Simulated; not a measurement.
# Hf8Zn16, PBEsol: a self-consistent calculation at fixed positions

Program: an electronic-structure code (development build), plane waves with its own PAW datasets. The cell is a crystal's, with a point defect. It was generated, and needn't be a real material.

## Input

Lengths are in Å, energies in eV and positions fractional. Keys for the starting density, mixing and convergence are left out.

```yaml
crystal:
  lattice:
    - [-7.541649, 0.043123, -0.014655]
    - [0.014655, -0.033524, 7.548751]
    - [3.735029, 7.488866, 3.748179]
  atoms:
    - { symbol: Hf, position: [0.003187, 0.990719, 0.997624] }
    - { symbol: Hf, position: [0.499461, 0.491877, 0.997151] }
    - { symbol: Zn, position: [0.74147, 0.751824, 0.498642] }
    - { symbol: Hf, position: [0.242946, 0.255668, 0.491644] }
    - { symbol: Hf, position: [0.879761, 0.128145, 0.250474] }
    - { symbol: Hf, position: [0.381571, 0.622718, 0.256709] }
    - { symbol: Hf, position: [0.621632, 0.876557, 0.75127] }
    - { symbol: Hf, position: [0.112883, 0.376518, 0.751901] }
    - { symbol: Zn, position: [0.690205, 0.301394, 0.626192] }
    - { symbol: Zn, position: [0.184628, 0.814319, 0.618666] }
    - { symbol: Zn, position: [0.927507, 0.566008, 0.121691] }
    - { symbol: Zn, position: [0.436735, 0.064831, 0.126547] }
    - { symbol: Zn, position: [0.809389, 0.440609, 0.868207] }
    - { symbol: Zn, position: [0.324408, 0.93131, 0.886891] }
    - { symbol: Hf, position: [0.557581, 0.192762, 0.373112] }
    - { symbol: Zn, position: [0.058759, 0.687664, 0.371394] }
    - { symbol: Zn, position: [0.80592, 0.437913, 0.370075] }
    - { symbol: Zn, position: [0.319953, 0.931115, 0.37116] }
    - { symbol: Zn, position: [0.560303, 0.189789, 0.867846] }
    - { symbol: Zn, position: [0.074114, 0.697556, 0.876655] }
    - { symbol: Zn, position: [0.94109, 0.059025, 0.62478] }
    - { symbol: Zn, position: [0.441987, 0.568876, 0.618832] }
    - { symbol: Zn, position: [0.681041, 0.825056, 0.118353] }
    - { symbol: Zn, position: [0.184752, 0.303672, 0.129414] }
kpoints:
  mp_grid: { grid: [3, 3, 3], shift: [0.5, 0.5, 0.0] }
magnetization:
  spin_polarized: false
scf:
  occupations: { method: fermi_dirac }
  lower_state_search: "off"
hamiltonian:
  pseudopotentials: { kind: paw }
  xc: pbesol
basis:
  ecutwfc: 420
```

## Result

- Free energy: -177281.3932 eV per cell, -7386.7247 eV per atom (its zero depends on the PAW datasets)
- Energy extrapolated to zero smearing: -177281.0750 eV per cell
- Valence electrons: 400
- k-points at the start of the run: 14
- Spin: not polarised

Electrons near each atom are the smooth valence density's integral over a sphere (radii in Å: Hf 1.40, Zn 1.40). The spheres may overlap, only waves up to 11 Å⁻¹ are summed, and the values aren't ionic charges.

| Atom | Electrons |
|---|---|
| Hf 1 | 23.91 |
| Hf 2 | 23.92 |
| Zn 3 | 11.12 |
| Hf 4 | 23.94 |
| Hf 5 | 23.91 |
| Hf 6 | 23.90 |
| Hf 7 | 23.89 |
| Hf 8 | 23.84 |
| Zn 9 | 11.52 |
| Zn 10 | 11.37 |
| Zn 11 | 11.41 |
| Zn 12 | 11.52 |
| Zn 13 | 11.38 |
| Zn 14 | 11.46 |
| Hf 15 | 24.27 |
| Zn 16 | 11.37 |
| Zn 17 | 11.47 |
| Zn 18 | 11.51 |
| Zn 19 | 11.42 |
| Zn 20 | 11.37 |
| Zn 21 | 11.45 |
| Zn 22 | 11.38 |
| Zn 23 | 11.41 |
| Zn 24 | 11.47 |

Long-wave Fourier components of the smooth valence density, as its integral over the cell times exp(-iG·r), in electrons:

| h k l | d, Å | Re | Im |
|---|---|---|---|
| 0 0 1 | 7.527 | 3.62 | -10.9 |
| 1 0 0 | 6.774 | -13.2 | -7.05 |
| 0 1 0 | 6.772 | 5.39 | -24.1 |
| 0 1 1 | 6.724 | -10.8 | 18.3 |
| 1 0 -1 | 6.712 | 7.93 | -0.48 |
| 1 -1 -1 | 5.345 | 24.1 | -0.47 |
| 1 1 0 | 5.325 | 13.2 | 9.12 |
| 1 -1 0 | 4.388 | 8.11 | 19.0 |
| 1 1 1 | 4.351 | 22.2 | -32.1 |
| 1 1 -1 | 4.343 | 8.20 | 19.6 |
| 1 -1 -2 | 4.329 | 13.6 | -22.6 |
| 1 0 1 | 4.200 | 6.79 | 16.4 |
| 0 1 -1 | 4.196 | 8.83 | 20.6 |
| 0 1 2 | 4.162 | 11.4 | -5.57 |

This state isn't known to be the ground state.
